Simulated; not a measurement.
# Hg2, PBE: a self-consistent calculation at fixed positions

Program: an electronic-structure code (development build), plane waves with its own PAW datasets. The system is an isolated atom, molecule or cluster in a periodic box.

## Input

Lengths are in Å, energies in eV and positions fractional. Keys for the starting density, mixing and convergence are left out.

```yaml
crystal:
  lattice:
    - [9.626908, 0.0, 0.0]
    - [0.0, 9.604026, 0.0]
    - [0.0, 0.0, 9.14879]
  atoms:
    - { symbol: Hg, position: [0.819999, 0.297984, 0.464364] }
    - { symbol: Hg, position: [0.704854, 0.033034, 0.359883] }
kpoints:
  mp_grid: { grid: [1, 1, 1], shift: [0.0, 0.0, 0.0] }
magnetization:
  spin_polarized: false
scf:
  occupations: { method: fermi_dirac }
  lower_state_search: "off"
hamiltonian:
  pseudopotentials: { kind: paw }
  xc: pbe
basis:
  ecutwfc: 420
```

## Result

- Free energy: -27626.4626 eV per cell, -13813.2313 eV per atom (its zero depends on the PAW datasets)
- Energy extrapolated to zero smearing: -27626.4626 eV per cell
- Valence electrons: 40
- k-points at the start of the run: 1
- Spin: not polarised

Electrons near each atom are the smooth valence density's integral over a sphere (radii in Å: Hg 1.40). The spheres may overlap, only waves up to 11 Å⁻¹ are summed, and the values aren't ionic charges.

| Atom | Electrons |
|---|---|
| Hg 1 | 18.50 |
| Hg 2 | 18.50 |

Long-wave Fourier components of the smooth valence density, as its integral over the cell times exp(-iG·r), in electrons:

| h k l | d, Å | Re | Im |
|---|---|---|---|
| 1 0 0 | 9.627 | 2.77 | 35.4 |
| 0 1 0 | 9.604 | 12.9 | -22.0 |
| 0 0 1 | 9.149 | -30.5 | -18.8 |
| 1 1 0 | 6.799 | 11.9 | 5.79 |
| 1 -1 0 | 6.799 | -26.4 | 18.4 |
| 1 0 1 | 6.632 | 12.7 | -24.7 |
| 1 0 -1 | 6.632 | -21.2 | -29.1 |
| 0 1 1 | 6.624 | -12.6 | 6.70 |
| 0 1 -1 | 6.624 | 0.67 | 31.5 |
| 1 1 1 | 5.457 | -0.86 | -1.36 |
| 1 1 -1 | 5.457 | -22.1 | 2.20 |
| 1 -1 1 | 5.457 | 33.9 | -1.93 |
| 1 -1 -1 | 5.457 | 9.52 | -21.9 |
| 2 0 0 | 4.814 | -24.4 | 3.83 |

This state isn't known to be the ground state.
